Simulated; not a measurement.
# FeSnS4Ag2, r2SCAN: a self-consistent calculation at fixed positions

Program: an electronic-structure code (development build), plane waves with its own PAW datasets. The cell is a crystal's, with a point defect. It was generated, and needn't be a real material.

## Input

Lengths are in Å, energies in eV and positions fractional. Keys for the starting density, mixing and convergence are left out.

```yaml
crystal:
  lattice:
    - [-0.007472, 5.802973, -0.027387]
    - [5.910629, -0.007472, 0.034034]
    - [2.919087, 2.923897, -5.46943]
  atoms:
    - { symbol: Fe, position: [0.010272, 0.008947, 0.985433] }
    - { symbol: Sn, position: [0.49861, 0.505436, 0.988189] }
    - { symbol: S, position: [0.247205, 0.720167, 0.508716] }
    - { symbol: Ag, position: [0.742647, 0.259484, 0.510953] }
    - { symbol: S, position: [0.414877, 0.369325, 0.734451] }
    - { symbol: S, position: [0.605169, 0.157589, 0.279414] }
    - { symbol: Ag, position: [0.868935, 0.867755, 0.79252] }
    - { symbol: S, position: [0.124962, 0.594451, 0.276132] }
kpoints:
  mp_grid: { grid: [4, 4, 4], shift: [0.5, 0.0, 0.5] }
magnetization:
  spin_polarized: false
scf:
  occupations: { method: cold, width: 0.0537 }
  lower_state_search: "off"
hamiltonian:
  pseudopotentials: { kind: paw }
  xc: r2scan
basis:
  ecutwfc: 500
```

## Result

- Free energy: -29348.9171 eV per cell, -3668.6146 eV per atom (its zero depends on the PAW datasets)
- Energy extrapolated to zero smearing: -29348.9173 eV per cell
- Valence electrons: 92
- k-points at the start of the run: 32
- Spin: not polarised

Electrons near each atom are the smooth valence density's integral over a sphere (radii in Å: Fe 1.40, Sn 1.40, S 1.32, Ag 1.40). The spheres may overlap, only waves up to 11 Å⁻¹ are summed, and the values aren't ionic charges.

| Atom | Electrons |
|---|---|
| Fe 1 | 15.23 |
| Sn 2 | 12.37 |
| S 3 | 5.08 |
| Ag 4 | 18.43 |
| S 5 | 5.49 |
| S 6 | 5.30 |
| Ag 7 | 18.32 |
| S 8 | 5.33 |

Long-wave Fourier components of the smooth valence density, as its integral over the cell times exp(-iG·r), in electrons:

| h k l | d, Å | Re | Im |
|---|---|---|---|
| 0 0 1 | 5.472 | 6.77 | 15.0 |
| 0 1 0 | 5.226 | 7.70 | -4.80 |
| 0 1 1 | 5.175 | -0.70 | 24.4 |
| 1 0 1 | 5.147 | -3.59 | -1.67 |
| 1 0 0 | 5.107 | 8.90 | 20.1 |
| 1 -1 0 | 4.146 | 15.8 | -2.34 |
| 1 1 1 | 4.136 | -6.74 | 2.98 |
| 1 -1 1 | 3.329 | 41.9 | 23.8 |
| 1 1 0 | 3.302 | 36.0 | 20.9 |
| 1 1 2 | 3.297 | 29.2 | -20.8 |
| 1 -1 -1 | 3.281 | 40.4 | -20.8 |
| 0 1 -1 | 3.121 | 14.3 | 5.19 |
| 1 0 2 | 3.102 | -5.93 | 8.40 |
| 0 1 2 | 3.088 | -9.31 | -10.4 |

This state isn't known to be the ground state.
